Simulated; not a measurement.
# LaSe, PBEsol: a self-consistent calculation at fixed positions

Program: an electronic-structure code (development build), plane waves with its own PAW datasets. The cell is a known structure type with other elements put in, at an estimated volume. It was generated, and needn't be a real material.

## Input

Lengths are in Å, energies in eV and positions fractional. Keys for the starting density, mixing and convergence are left out.

```yaml
crystal:
  lattice:
    - [0.0, 2.99595, 2.99595]
    - [2.99595, 0.0, 2.99595]
    - [2.99595, 2.99595, 0.0]
  atoms:
    - { symbol: La, position: [0.0, 0.0, 0.0] }
    - { symbol: Se, position: [0.5, 0.5, 0.5] }
kpoints:
  mp_grid: { grid: [5, 5, 5], shift: [0.0, 0.0, 0.0] }
magnetization:
  spin_polarized: false
scf:
  occupations: { method: fermi_dirac }
  lower_state_search: "off"
hamiltonian:
  pseudopotentials: { kind: paw }
  xc: pbesol
basis:
  ecutwfc: 420
```

## Result

- Free energy: -11589.5705 eV per cell, -5794.7852 eV per atom (its zero depends on the PAW datasets)
- Energy extrapolated to zero smearing: -11589.5508 eV per cell
- Valence electrons: 27
- k-points at the start of the run: 10
- Spin: not polarised

Electrons near each atom are the smooth valence density's integral over a sphere (radii in Å: La 1.40, Se 1.40). The spheres may overlap, only waves up to 11 Å⁻¹ are summed, and the values aren't ionic charges.

| Atom | Electrons |
|---|---|
| La 1 | 8.26 |
| Se 2 | 15.23 |

Long-wave Fourier components of the smooth valence density, as its integral over the cell times exp(-iG·r), in electrons:

| h k l | d, Å | Re | Im |
|---|---|---|---|
| 0 0 1 | 3.459 | -6.90 | 0.00 |
| 0 1 0 | 3.459 | -6.90 | 0.00 |
| 1 0 0 | 3.459 | -6.90 | 0.00 |
| 1 1 1 | 3.459 | -6.90 | 0.00 |
| 0 1 1 | 2.996 | 14.9 | 0.00 |
| 1 0 1 | 2.996 | 14.9 | 0.00 |
| 1 1 0 | 2.996 | 14.9 | 0.00 |
| 0 1 -1 | 2.119 | 9.97 | 0.00 |
| 1 0 -1 | 2.119 | 9.97 | 0.00 |
| 1 1 2 | 2.119 | 9.97 | 0.00 |
| 1 2 1 | 2.119 | 9.97 | 0.00 |
| 1 -1 0 | 2.119 | 9.97 | 0.00 |
| 2 1 1 | 2.119 | 9.97 | 0.00 |
| 0 1 2 | 1.807 | -6.04 | 0.00 |

This state isn't known to be the ground state.
